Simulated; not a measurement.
# Sr2BeMgO6, r2SCAN: a self-consistent calculation at fixed positions

Program: an electronic-structure code (development build), plane waves with its own PAW datasets. The cell is a known structure type with other elements put in, at an estimated volume, with no exact symmetry. It was generated, and needn't be a real material.

## Input

Lengths are in Å, energies in eV and positions fractional. Keys for the starting density, mixing and convergence are left out.

```yaml
crystal:
  lattice:
    - [-0.02058591, 5.40506915, -0.00154107]
    - [5.35017239, -0.02094323, -0.0195918]
    - [2.67689127, 2.69254355, -3.80189517]
  atoms:
    - { symbol: Sr, position: [0.23492, 0.744386, 0.498425] }
    - { symbol: Sr, position: [0.749277, 0.239938, 0.493279] }
    - { symbol: Be, position: [0.992591, 0.001081, 0.011465] }
    - { symbol: Mg, position: [0.51407, 0.51606, 0.976392] }
    - { symbol: O, position: [0.244433, 0.237045, 0.512849] }
    - { symbol: O, position: [0.744041, 0.757467, 0.498798] }
    - { symbol: O, position: [0.203888, 0.257435, 0.016972] }
    - { symbol: O, position: [0.780991, 0.733954, 0.993015] }
    - { symbol: O, position: [0.269903, 0.784991, 0.988909] }
    - { symbol: O, position: [0.7357, 0.206, 0.013221] }
kpoints:
  mp_grid: { grid: [4, 4, 5], shift: [0.0, 0.5, 0.0] }
magnetization:
  spin_polarized: false
scf:
  occupations: { method: methfessel_paxton, width: 0.072 }
  lower_state_search: "off"
hamiltonian:
  pseudopotentials: { kind: paw }
  xc: r2scan
basis:
  ecutwfc: 500
```

## Result

- Free energy: -12544.7210 eV per cell, -1254.4721 eV per atom (its zero depends on the PAW datasets)
- Energy extrapolated to zero smearing: -12544.7208 eV per cell
- Valence electrons: 68
- k-points at the start of the run: 40
- Spin: not polarised

Electrons near each atom are the smooth valence density's integral over a sphere (radii in Å: Sr 1.40, Be 1.31, Mg 1.40, O 0.95). The spheres may overlap, only waves up to 11 Å⁻¹ are summed, and the values aren't ionic charges.

| Atom | Electrons |
|---|---|
| Sr 1 | 8.11 |
| Sr 2 | 8.12 |
| Be 3 | 3.09 |
| Mg 4 | 10.68 |
| O 5 | 5.55 |
| O 6 | 5.65 |
| O 7 | 5.60 |
| O 8 | 5.59 |
| O 9 | 5.59 |
| O 10 | 5.59 |

Long-wave Fourier components of the smooth valence density, as its integral over the cell times exp(-iG·r), in electrons:

| h k l | d, Å | Re | Im |
|---|---|---|---|
| 1 0 1 | 4.402 | -5.68 | -0.55 |
| 1 0 0 | 4.400 | -5.22 | 0.98 |
| 0 1 1 | 4.386 | -7.61 | -0.47 |
| 0 1 0 | 4.357 | -4.49 | 0.93 |
| 1 -1 0 | 3.817 | 6.52 | 1.00 |
| 0 0 1 | 3.791 | 6.80 | 0.78 |
| 1 1 1 | 3.788 | 6.66 | -2.06 |
| 2 0 1 | 2.703 | 7.72 | 0.99 |
| 1 -1 -1 | 2.696 | 6.29 | -0.82 |
| 1 1 2 | 2.687 | 6.66 | 1.95 |
| 1 -1 1 | 2.684 | 6.83 | 1.79 |
| 0 2 1 | 2.675 | 7.71 | 0.00 |
| 1 1 0 | 2.673 | 6.33 | -1.45 |
| 2 -1 0 | 2.307 | -3.67 | 0.76 |

This state isn't known to be the ground state.
